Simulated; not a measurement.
# BaNi2MgO8, r2SCAN: a self-consistent calculation at fixed positions

Program: an electronic-structure code (development build), plane waves with its own PAW datasets. The cell is a crystal's, with a point defect. It was generated, and needn't be a real material.

## Input

Lengths are in Å, energies in eV and positions fractional. Keys for the starting density, mixing and convergence are left out.

```yaml
crystal:
  lattice:
    - [2.5502, 4.291075, -0.005963]
    - [-2.457093, 4.237319, -0.031147]
    - [0.006176, -2.874456, 7.491966]
  atoms:
    - { symbol: Ba, position: [0.999959, 0.027079, 0.01844] }
    - { symbol: Ni, position: [0.459032, 0.414138, 0.289741] }
    - { symbol: Ni, position: [0.558905, 0.592651, 0.717698] }
    - { symbol: Mg, position: [0.830984, 0.821454, 0.481506] }
    - { symbol: O, position: [0.375266, 0.365478, 0.056756] }
    - { symbol: O, position: [0.651113, 0.62677, 0.936197] }
    - { symbol: O, position: [0.889435, 0.556238, 0.665784] }
    - { symbol: O, position: [0.234804, 0.864522, 0.666549] }
    - { symbol: O, position: [0.596681, 0.196925, 0.663623] }
    - { symbol: O, position: [0.109144, 0.448175, 0.334429] }
    - { symbol: O, position: [0.81193, 0.095372, 0.347041] }
    - { symbol: O, position: [0.4201, 0.793861, 0.336776] }
kpoints:
  mp_grid: { grid: [4, 4, 3], shift: [0.5, 0.0, 0.5] }
magnetization:
  spin_polarized: false
scf:
  occupations: { method: gaussian, width: 0.0212 }
  lower_state_search: "off"
hamiltonian:
  pseudopotentials: { kind: paw }
  xc: r2scan
basis:
  ecutwfc: 500
```

## Result

- Free energy: -24120.0029 eV per cell, -2010.0002 eV per atom (its zero depends on the PAW datasets)
- Energy extrapolated to zero smearing: -24120.0028 eV per cell
- Valence electrons: 104
- k-points at the start of the run: 24
- Spin: not polarised

Electrons near each atom are the smooth valence density's integral over a sphere (radii in Å: Ba 1.40, Ni 1.38, Mg 1.40, O 0.95). The spheres may overlap, only waves up to 11 Å⁻¹ are summed, and the values aren't ionic charges.

| Atom | Electrons |
|---|---|
| Ba 1 | 7.31 |
| Ni 2 | 19.26 |
| Ni 3 | 20.26 |
| Mg 4 | 9.85 |
| O 5 | 5.52 |
| O 6 | 5.62 |
| O 7 | 5.55 |
| O 8 | 5.74 |
| O 9 | 5.55 |
| O 10 | 5.56 |
| O 11 | 5.59 |
| O 12 | 5.60 |

Long-wave Fourier components of the smooth valence density, as its integral over the cell times exp(-iG·r), in electrons:

| h k l | d, Å | Re | Im |
|---|---|---|---|
| 0 0 1 | 7.479 | -15.9 | -1.29 |
| 1 0 0 | 4.282 | -24.3 | 9.36 |
| 1 1 -1 | 4.195 | -22.8 | -5.83 |
| 0 1 0 | 4.191 | -22.6 | 7.75 |
| 1 0 -1 | 4.057 | 13.7 | -5.39 |
| 0 1 -1 | 4.014 | 17.6 | -6.97 |
| 1 1 0 | 3.974 | 19.5 | 4.07 |
| 0 0 2 | 3.740 | -20.3 | 2.60 |
| 1 0 1 | 3.449 | -12.2 | -7.97 |
| 1 1 -2 | 3.409 | -13.0 | 8.30 |
| 0 1 1 | 3.380 | -17.2 | -8.71 |
| 1 0 -2 | 3.120 | 26.3 | 5.45 |
| 0 1 -2 | 3.116 | 22.4 | 4.63 |
| 1 1 1 | 3.077 | 25.3 | -8.02 |

This state isn't known to be the ground state.
